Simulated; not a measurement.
# Ga4ErV2, r2SCAN with spin-orbit coupling: a self-consistent calculation at fixed positions

Program: an electronic-structure code (development build), plane waves with its own PAW datasets. The cell matches entry 1524857 of the Crystallography Open Database, at 0.989 times its volume per atom.

## Input

Lengths are in Å, energies in eV and positions fractional. Keys for the starting density, mixing and convergence are left out.

```yaml
crystal:
  lattice:
    - [0.0, 0.0, 5.217296]
    - [3.280112, -3.280112, 2.608648]
    - [3.280112, 3.280112, -2.608648]
  atoms:
    - { symbol: Ga, position: [0.302, 0.0, 0.604] }
    - { symbol: Ga, position: [0.302, 0.396, 0.0] }
    - { symbol: Ga, position: [0.698, 0.0, 0.396] }
    - { symbol: Ga, position: [0.698, 0.604, 0.0] }
    - { symbol: Er, position: [0.0, 0.0, 0.0] }
    - { symbol: V, position: [0.75, 0.5, 0.5] }
    - { symbol: V, position: [0.25, 0.5, 0.5] }
kpoints:
  mp_grid: { grid: [5, 4, 4], shift: [0.5, 0.5, 0.5] }
magnetization:
  noncollinear: true
  spin_orbit: true
scf:
  occupations: { method: fermi_dirac }
hamiltonian:
  pseudopotentials: { kind: paw_fr }
  xc: r2scan
basis:
  ecutwfc: 500
```

## Result

- Free energy: -33061.7111 eV per cell, -4723.1016 eV per atom (its zero depends on the PAW datasets)
- Energy extrapolated to zero smearing: -33061.4376 eV per cell
- Valence electrons: 100
- k-points at the start of the run: 26
- Spin: spinor wavefunctions, with every site's spin moment under 0.01 μB

Electrons near each atom are the smooth valence density's integral over a sphere (radii in Å: Ga 1.40, Er 1.40, V 1.40). The spheres may overlap, only waves up to 11 Å⁻¹ are summed, and the values aren't ionic charges.

| Atom | Electrons |
|---|---|
| Ga 1 | 12.39 |
| Ga 2 | 12.39 |
| Ga 3 | 12.39 |
| Ga 4 | 12.39 |
| Er 5 | 20.10 |
| V 6 | 12.19 |
| V 7 | 12.19 |

Long-wave Fourier components of the smooth valence density, as its integral over the cell times exp(-iG·r), in electrons:

| h k l | d, Å | Re | Im |
|---|---|---|---|
| 0 0 1 | 4.639 | 1.25 | 0.00 |
| 0 1 0 | 4.639 | 1.25 | 0.00 |
| 1 0 0 | 4.083 | 3.72 | 0.00 |
| 1 1 0 | 4.083 | 3.72 | 0.00 |
| 1 1 -1 | 4.083 | 3.72 | 0.00 |
| 1 0 -1 | 4.083 | 3.72 | 0.00 |
| 0 1 1 | 3.280 | 2.74 | 0.00 |
| 0 1 -1 | 3.280 | 2.74 | 0.00 |
| 2 1 -1 | 2.609 | 32.1 | 0.00 |
| 1 0 1 | 2.557 | 21.3 | 0.00 |
| 1 0 -2 | 2.557 | 21.3 | 0.00 |
| 1 1 1 | 2.557 | 21.3 | 0.00 |
| 1 1 -2 | 2.557 | 21.3 | 0.00 |
| 1 2 0 | 2.557 | 21.3 | 0.00 |

This state isn't known to be the ground state. An open f shell has many self-consistent states, and a run often ends in a higher one.
